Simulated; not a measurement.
# Cs2I2Ag2Cl2Br, r2SCAN: a self-consistent calculation at fixed positions

Program: an electronic-structure code (development build), plane waves with its own PAW datasets. The cell is a crystal's, with a point defect. It was generated, and needn't be a real material.

## Input

Lengths are in Å, energies in eV and positions fractional. Keys for the starting density, mixing and convergence are left out.

```yaml
crystal:
  lattice:
    - [5.100978, 0.001451, 0.007379]
    - [2.548137, -8.235721, 0.01465]
    - [-0.011667, 0.010691, -8.061404]
  atoms:
    - { symbol: Cs, position: [0.378129, 0.217272, 0.261467] }
    - { symbol: Cs, position: [0.616556, 0.777347, 0.747165] }
    - { symbol: I, position: [0.27583, 0.394494, 0.733734] }
    - { symbol: I, position: [0.677516, 0.605584, 0.223712] }
    - { symbol: Ag, position: [0.879683, 0.223271, 0.753066] }
    - { symbol: Ag, position: [0.115739, 0.779135, 0.281165] }
    - { symbol: Cl, position: [0.979805, 0.023121, 0.51394] }
    - { symbol: Cl, position: [0.02095, 0.986059, 0.022614] }
    - { symbol: Br, position: [0.30353, 0.602496, 0.030048] }
kpoints:
  mp_grid: { grid: [4, 3, 3], shift: [0.0, 0.5, 0.5] }
magnetization:
  spin_polarized: false
scf:
  occupations: { method: fermi_dirac }
  lower_state_search: "off"
hamiltonian:
  pseudopotentials: { kind: paw }
  xc: r2scan
basis:
  ecutwfc: 500
```

## Result

- Free energy: -46603.0303 eV per cell, -5178.1145 eV per atom (its zero depends on the PAW datasets)
- Energy extrapolated to zero smearing: -46602.9742 eV per cell
- Valence electrons: 111
- k-points at the start of the run: 19
- Spin: not polarised

Electrons near each atom are the smooth valence density's integral over a sphere (radii in Å: Cs 1.40, I 1.40, Ag 1.40, Cl 1.28, Br 1.40). The spheres may overlap, only waves up to 11 Å⁻¹ are summed, and the values aren't ionic charges.

| Atom | Electrons |
|---|---|
| Cs 1 | 6.67 |
| Cs 2 | 6.67 |
| I 3 | 15.11 |
| I 4 | 15.18 |
| Ag 5 | 17.89 |
| Ag 6 | 17.96 |
| Cl 7 | 6.22 |
| Cl 8 | 6.20 |
| Br 9 | 6.29 |

Long-wave Fourier components of the smooth valence density, as its integral over the cell times exp(-iG·r), in electrons:

| h k l | d, Å | Re | Im |
|---|---|---|---|
| 0 1 0 | 8.236 | -7.84 | 3.34 |
| 0 0 1 | 8.061 | 3.27 | -1.00 |
| 0 1 -1 | 5.769 | -44.3 | 3.87 |
| 0 1 1 | 5.753 | 33.1 | 3.81 |
| 1 0 0 | 4.873 | 16.5 | -5.84 |
| 1 1 0 | 4.872 | 22.1 | 1.02 |
| 1 1 -1 | 4.176 | 0.98 | 0.90 |
| 1 0 -1 | 4.174 | 0.25 | -3.15 |
| 1 0 1 | 4.167 | -7.80 | 3.33 |
| 1 1 1 | 4.163 | 3.15 | -6.87 |
| 0 2 0 | 4.118 | -20.2 | -4.60 |
| 0 0 2 | 4.031 | -48.5 | -3.58 |
| 1 -1 0 | 3.738 | 16.3 | 6.57 |
| 1 2 0 | 3.736 | 15.6 | 2.74 |

This state isn't known to be the ground state.
